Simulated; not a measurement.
# Na2Au2S4, r2SCAN: a self-consistent calculation at fixed positions

Program: an electronic-structure code (development build), plane waves with its own PAW datasets. The cell is a known structure type with other elements put in, at an estimated volume. It was generated, and needn't be a real material.

## Input

Lengths are in Å, energies in eV and positions fractional. Keys for the starting density, mixing and convergence are left out.

```yaml
crystal:
  lattice:
    - [4.494141, 0.0, 0.0]
    - [2.24707, -6.560204, 0.0]
    - [0.0, 0.0, -6.558474]
  atoms:
    - { symbol: Na, position: [0.312, 0.376, 0.75] }
    - { symbol: Na, position: [0.688, 0.624, 0.25] }
    - { symbol: Au, position: [0.984, 0.032, 0.75] }
    - { symbol: Au, position: [0.016, 0.968, 0.25] }
    - { symbol: S, position: [0.118, 0.764, 0.0] }
    - { symbol: S, position: [0.882, 0.236, 0.5] }
    - { symbol: S, position: [0.882, 0.236, 0.0] }
    - { symbol: S, position: [0.118, 0.764, 0.5] }
kpoints:
  mp_grid: { grid: [4, 3, 3], shift: [0.0, 0.5, 0.5] }
magnetization:
  spin_polarized: false
scf:
  occupations: { method: gaussian, width: 0.0743 }
  lower_state_search: "off"
hamiltonian:
  pseudopotentials: { kind: paw }
  xc: r2scan
basis:
  ecutwfc: 500
```

## Result

- Free energy: -32929.9044 eV per cell, -4116.2381 eV per atom (its zero depends on the PAW datasets)
- Energy extrapolated to zero smearing: -32929.9044 eV per cell
- Valence electrons: 80
- k-points at the start of the run: 14
- Spin: not polarised

Electrons near each atom are the smooth valence density's integral over a sphere (radii in Å: Na 1.40, Au 1.40, S 1.32). The spheres may overlap, only waves up to 11 Å⁻¹ are summed, and the values aren't ionic charges.

| Atom | Electrons |
|---|---|
| Na 1 | 8.22 |
| Na 2 | 8.22 |
| Au 3 | 18.45 |
| Au 4 | 18.45 |
| S 5 | 5.66 |
| S 6 | 5.66 |
| S 7 | 5.66 |
| S 8 | 5.66 |

Long-wave Fourier components of the smooth valence density, as its integral over the cell times exp(-iG·r), in electrons:

| h k l | d, Å | Re | Im |
|---|---|---|---|
| 0 1 0 | 6.560 | 23.3 | 0.00 |
| 0 1 1 | 4.638 | 16.8 | 0.00 |
| 0 1 -1 | 4.638 | -16.8 | 0.00 |
| 1 0 0 | 4.252 | 35.1 | 0.00 |
| 1 1 0 | 4.252 | 35.1 | 0.00 |
| 1 1 1 | 3.568 | -10.3 | 0.00 |
| 1 1 -1 | 3.568 | 10.3 | 0.00 |
| 1 0 1 | 3.568 | 10.3 | 0.00 |
| 1 0 -1 | 3.568 | -10.3 | 0.00 |
| 0 2 0 | 3.280 | 11.0 | 0.00 |
| 0 0 2 | 3.279 | -26.3 | 0.00 |
| 1 2 0 | 3.134 | 28.7 | 0.00 |
| 1 -1 0 | 3.134 | 28.7 | 0.00 |
| 0 2 1 | 2.934 | -4.18 | 0.00 |

This state isn't known to be the ground state.
